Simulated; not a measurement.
# BeCo, PBE: a self-consistent calculation at fixed positions

Program: an electronic-structure code (development build), plane waves with its own PAW datasets. The cell is strained, with displaced atoms. It was generated, and needn't be a real material.

## Input

Lengths are in Å, energies in eV and positions fractional. Keys for the starting density, mixing and convergence are left out.

```yaml
crystal:
  lattice:
    - [2.703904, -0.044084, -0.007534]
    - [-0.044084, 2.46402, -0.037003]
    - [-0.007534, -0.037003, 2.538963]
  atoms:
    - { symbol: Be, position: [0.008701, 0.023837, 0.019486] }
    - { symbol: Co, position: [0.52148, 0.517114, 0.496061] }
kpoints:
  mp_grid: { grid: [7, 7, 7], shift: [0.0, 0.0, 0.0] }
magnetization:
  spin_polarized: false
scf:
  occupations: { method: fermi_dirac }
  lower_state_search: "off"
hamiltonian:
  pseudopotentials: { kind: paw }
  xc: pbe
basis:
  ecutwfc: 420
```

## Result

- Free energy: -5219.4543 eV per cell, -2609.7272 eV per atom (its zero depends on the PAW datasets)
- Energy extrapolated to zero smearing: -5219.4216 eV per cell
- Valence electrons: 19
- k-points at the start of the run: 172
- Spin: not polarised

Electrons near each atom are the smooth valence density's integral over a sphere (radii in Å: Be 1.31, Co 1.39). The spheres may overlap, only waves up to 11 Å⁻¹ are summed, and the values aren't ionic charges.

| Atom | Electrons |
|---|---|
| Be 1 | 2.77 |
| Co 2 | 17.35 |

Long-wave Fourier components of the smooth valence density, as its integral over the cell times exp(-iG·r), in electrons:

| h k l | d, Å | Re | Im |
|---|---|---|---|
| 1 0 0 | 2.703 | -11.3 | 1.59 |
| 0 0 1 | 2.538 | -11.1 | -0.35 |
| 0 1 0 | 2.462 | -10.8 | 1.15 |
| 1 0 -1 | 1.856 | 8.80 | -1.41 |
| 1 -1 0 | 1.852 | 8.89 | -0.24 |
| 1 0 1 | 1.844 | 8.79 | -0.97 |
| 0 1 -1 | 1.794 | 8.52 | -1.13 |
| 1 1 0 | 1.790 | 8.31 | -2.06 |
| 0 1 1 | 1.742 | 8.28 | -0.69 |
| 1 -1 1 | 1.509 | -7.20 | 0.02 |
| 1 -1 -1 | 1.484 | -7.04 | 0.35 |
| 1 1 -1 | 1.481 | -6.79 | 1.84 |
| 1 1 1 | 1.445 | -6.65 | 1.48 |
| 2 0 0 | 1.351 | 5.83 | -1.62 |

This state isn't known to be the ground state.
